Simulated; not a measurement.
# B4Ir2, r2SCAN: a self-consistent calculation at fixed positions

Program: an electronic-structure code (development build), plane waves with its own PAW datasets. The cell is a known structure type with other elements put in, then strained and with its atoms displaced. It was generated, and needn't be a real material.

## Input

Lengths are in Å, energies in eV and positions fractional. Keys for the starting density, mixing and convergence are left out.

```yaml
crystal:
  lattice:
    - [4.813763, -0.026512, 0.024553]
    - [-0.016352, 2.949575, 0.017136]
    - [0.021382, 0.024193, 4.188999]
  atoms:
    - { symbol: B, position: [0.065237, 0.267507, 0.654661] }
    - { symbol: B, position: [0.458476, 0.248006, 0.647387] }
    - { symbol: B, position: [0.578155, 0.765074, 0.318974] }
    - { symbol: B, position: [0.973341, 0.75399, 0.34993] }
    - { symbol: Ir, position: [0.223316, 0.269604, 0.158787] }
    - { symbol: Ir, position: [0.756459, 0.768875, 0.889498] }
kpoints:
  mp_grid: { grid: [4, 6, 4], shift: [0.5, 0.5, 0.5] }
magnetization:
  spin_polarized: false
scf:
  occupations: { method: methfessel_paxton, width: 0.0162 }
  lower_state_search: "off"
hamiltonian:
  pseudopotentials: { kind: paw }
  xc: r2scan
basis:
  ecutwfc: 500
```

## Result

- Free energy: -24522.6863 eV per cell, -4087.1144 eV per atom (its zero depends on the PAW datasets)
- Energy extrapolated to zero smearing: -24522.6863 eV per cell
- Valence electrons: 46
- k-points at the start of the run: 48
- Spin: not polarised

Electrons near each atom are the smooth valence density's integral over a sphere (radii in Å: B 1.15, Ir 1.40). The spheres may overlap, only waves up to 11 Å⁻¹ are summed, and the values aren't ionic charges.

| Atom | Electrons |
|---|---|
| B 1 | 3.07 |
| B 2 | 2.88 |
| B 3 | 3.06 |
| B 4 | 3.34 |
| Ir 5 | 16.49 |
| Ir 6 | 16.41 |

Long-wave Fourier components of the smooth valence density, as its integral over the cell times exp(-iG·r), in electrons:

| h k l | d, Å | Re | Im |
|---|---|---|---|
| 1 0 0 | 4.813 | 2.96 | 0.13 |
| 0 0 1 | 4.189 | 12.4 | -2.76 |
| 1 0 1 | 3.176 | -12.7 | 1.37 |
| 1 0 -1 | 3.144 | 14.7 | 3.86 |
| 0 1 0 | 2.949 | -0.01 | 0.02 |
| 1 -1 0 | 2.527 | 17.1 | 2.92 |
| 1 1 0 | 2.502 | -17.4 | 1.17 |
| 0 1 1 | 2.425 | -8.22 | 3.20 |
| 2 0 0 | 2.407 | -12.3 | -2.64 |
| 0 1 -1 | 2.398 | 8.54 | 0.71 |
| 1 -1 -1 | 2.168 | 6.76 | 2.72 |
| 1 1 1 | 2.163 | -8.85 | 1.77 |
| 1 -1 1 | 2.160 | 9.20 | 0.42 |
| 1 1 -1 | 2.134 | -6.92 | -0.92 |

This state isn't known to be the ground state.
